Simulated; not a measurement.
# B3N6NaSr4, PBE: a self-consistent calculation at fixed positions

Program: an electronic-structure code (development build), plane waves with its own PAW datasets. The cell is strained, with displaced atoms. It was generated, and needn't be a real material.

## Input

Lengths are in Å, energies in eV and positions fractional. Keys for the starting density, mixing and convergence are left out.

```yaml
crystal:
  lattice:
    - [-3.70482, 3.728398, 3.833878]
    - [3.834949, -3.728844, 3.964452]
    - [3.759526, 3.783549, -3.834324]
  atoms:
    - { symbol: B, position: [0.004739, 0.502176, 0.513157] }
    - { symbol: B, position: [0.481903, 0.977788, 0.48086] }
    - { symbol: B, position: [0.503375, 0.5126, 0.020479] }
    - { symbol: "N", position: [0.995171, 0.324176, 0.323275] }
    - { symbol: "N", position: [0.321731, 0.00471, 0.32468] }
    - { symbol: "N", position: [0.982844, 0.670555, 0.674919] }
    - { symbol: "N", position: [0.687267, 0.999171, 0.683364] }
    - { symbol: "N", position: [0.315281, 0.309202, 0.003762] }
    - { symbol: "N", position: [0.680561, 0.674593, 0.990261] }
    - { symbol: Na, position: [0.993788, 0.020074, 0.020394] }
    - { symbol: Sr, position: [0.498043, 0.503974, 0.519116] }
    - { symbol: Sr, position: [0.50601, 0.006997, 0.992537] }
    - { symbol: Sr, position: [0.000456, 0.984208, 0.504495] }
    - { symbol: Sr, position: [0.997068, 0.505055, 0.004298] }
kpoints:
  mp_grid: { grid: [4, 3, 4], shift: [0.0, 0.0, 0.0] }
magnetization:
  spin_polarized: false
scf:
  occupations: { method: fermi_dirac }
  lower_state_search: "off"
hamiltonian:
  pseudopotentials: { kind: paw }
  xc: pbe
basis:
  ecutwfc: 420
```

## Result

- Free energy: -18448.5952 eV per cell, -1317.7568 eV per atom (its zero depends on the PAW datasets)
- Energy extrapolated to zero smearing: -18448.5952 eV per cell
- Valence electrons: 88
- k-points at the start of the run: 26
- Spin: not polarised

Electrons near each atom are the smooth valence density's integral over a sphere (radii in Å: B 1.15, N 1.02, Na 1.40, Sr 1.40). The spheres may overlap, only waves up to 11 Å⁻¹ are summed, and the values aren't ionic charges.

| Atom | Electrons |
|---|---|
| B 1 | 4.36 |
| B 2 | 4.23 |
| B 3 | 3.66 |
| N 4 | 5.04 |
| N 5 | 5.11 |
| N 6 | 5.07 |
| N 7 | 4.93 |
| N 8 | 4.90 |
| N 9 | 4.95 |
| Na 10 | 8.55 |
| Sr 11 | 8.07 |
| Sr 12 | 8.05 |
| Sr 13 | 8.05 |
| Sr 14 | 8.05 |

Long-wave Fourier components of the smooth valence density, as its integral over the cell times exp(-iG·r), in electrons:

| h k l | d, Å | Re | Im |
|---|---|---|---|
| 0 1 0 | 5.532 | 6.87 | -0.03 |
| 0 1 -1 | 5.410 | 7.84 | -0.94 |
| 1 0 0 | 5.407 | 7.48 | 1.07 |
| 0 0 1 | 5.378 | 6.85 | 0.12 |
| 1 0 -1 | 5.348 | 7.69 | 2.45 |
| 1 -1 0 | 5.301 | 7.26 | 0.15 |
| 1 1 -1 | 3.897 | -0.39 | 0.25 |
| 1 -1 -1 | 3.795 | -0.05 | 0.94 |
| 1 -1 1 | 3.756 | -0.07 | 1.47 |
| 1 1 0 | 3.192 | -6.45 | -0.63 |
| 0 2 -1 | 3.177 | -6.25 | -3.98 |
| 0 1 1 | 3.157 | -5.70 | -2.88 |
| 1 -2 0 | 3.126 | -5.14 | 0.94 |
| 1 0 1 | 3.122 | -6.24 | -0.55 |

This state isn't known to be the ground state.
